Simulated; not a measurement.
# Zn2I4, PBE: a self-consistent calculation at fixed positions

Program: an electronic-structure code (development build), plane waves with its own PAW datasets. The cell is a known structure type with other elements put in, then strained and with its atoms displaced. It was generated, and needn't be a real material.

## Input

Lengths are in Å, energies in eV and positions fractional. Keys for the starting density, mixing and convergence are left out.

```yaml
crystal:
  lattice:
    - [4.531476, -0.00247, 0.013612]
    - [-0.00247, 4.559656, -0.000741]
    - [0.030877, -0.001681, 10.344175]
  atoms:
    - { symbol: Zn, position: [0.002666, 0.509963, 0.128195] }
    - { symbol: Zn, position: [0.51411, 0.02522, 0.883112] }
    - { symbol: I, position: [0.998407, 0.996416, 0.996893] }
    - { symbol: I, position: [0.489697, 0.475589, 0.989374] }
    - { symbol: I, position: [0.98352, 0.539418, 0.658971] }
    - { symbol: I, position: [0.495825, 0.001628, 0.330858] }
kpoints:
  mp_grid: { grid: [4, 4, 2], shift: [0.5, 0.0, 0.0] }
magnetization:
  spin_polarized: false
scf:
  occupations: { method: fermi_dirac }
  lower_state_search: "off"
hamiltonian:
  pseudopotentials: { kind: paw }
  xc: pbe
basis:
  ecutwfc: 420
```

## Result

- Free energy: -36685.8773 eV per cell, -6114.3129 eV per atom (its zero depends on the PAW datasets)
- Energy extrapolated to zero smearing: -36685.8231 eV per cell
- Valence electrons: 92
- k-points at the start of the run: 16
- Spin: not polarised

Electrons near each atom are the smooth valence density's integral over a sphere (radii in Å: Zn 1.40, I 1.40). The spheres may overlap, only waves up to 11 Å⁻¹ are summed, and the values aren't ionic charges.

| Atom | Electrons |
|---|---|
| Zn 1 | 11.08 |
| Zn 2 | 11.41 |
| I 3 | 15.34 |
| I 4 | 15.36 |
| I 5 | 14.97 |
| I 6 | 14.97 |

Long-wave Fourier components of the smooth valence density, as the integral over the cell of the density times exp(-iG·r), in electrons:

| h k l | d, Å | Re | Im |
|---|---|---|---|
| 0 0 1 | 10.344 | 31.9 | 0.27 |
| 0 0 2 | 5.172 | 15.1 | 1.48 |
| 0 1 0 | 4.560 | 0.42 | 0.46 |
| 1 0 0 | 4.531 | 0.01 | 1.03 |
| 0 1 -1 | 4.173 | 2.23 | 4.87 |
| 0 1 1 | 4.172 | -0.12 | -12.8 |
| 1 0 1 | 4.160 | -3.09 | 7.12 |
| 1 0 -1 | 4.141 | 0.98 | -8.51 |
| 0 0 3 | 3.448 | 32.8 | 6.37 |
| 0 1 -2 | 3.421 | -4.68 | -38.7 |
| 0 1 2 | 3.420 | 4.84 | 33.2 |
| 1 0 2 | 3.418 | 0.57 | -39.2 |
| 1 0 -2 | 3.398 | -0.34 | 37.4 |
| 1 -1 0 | 3.216 | -16.6 | -6.15 |

This state isn't known to be the ground state.
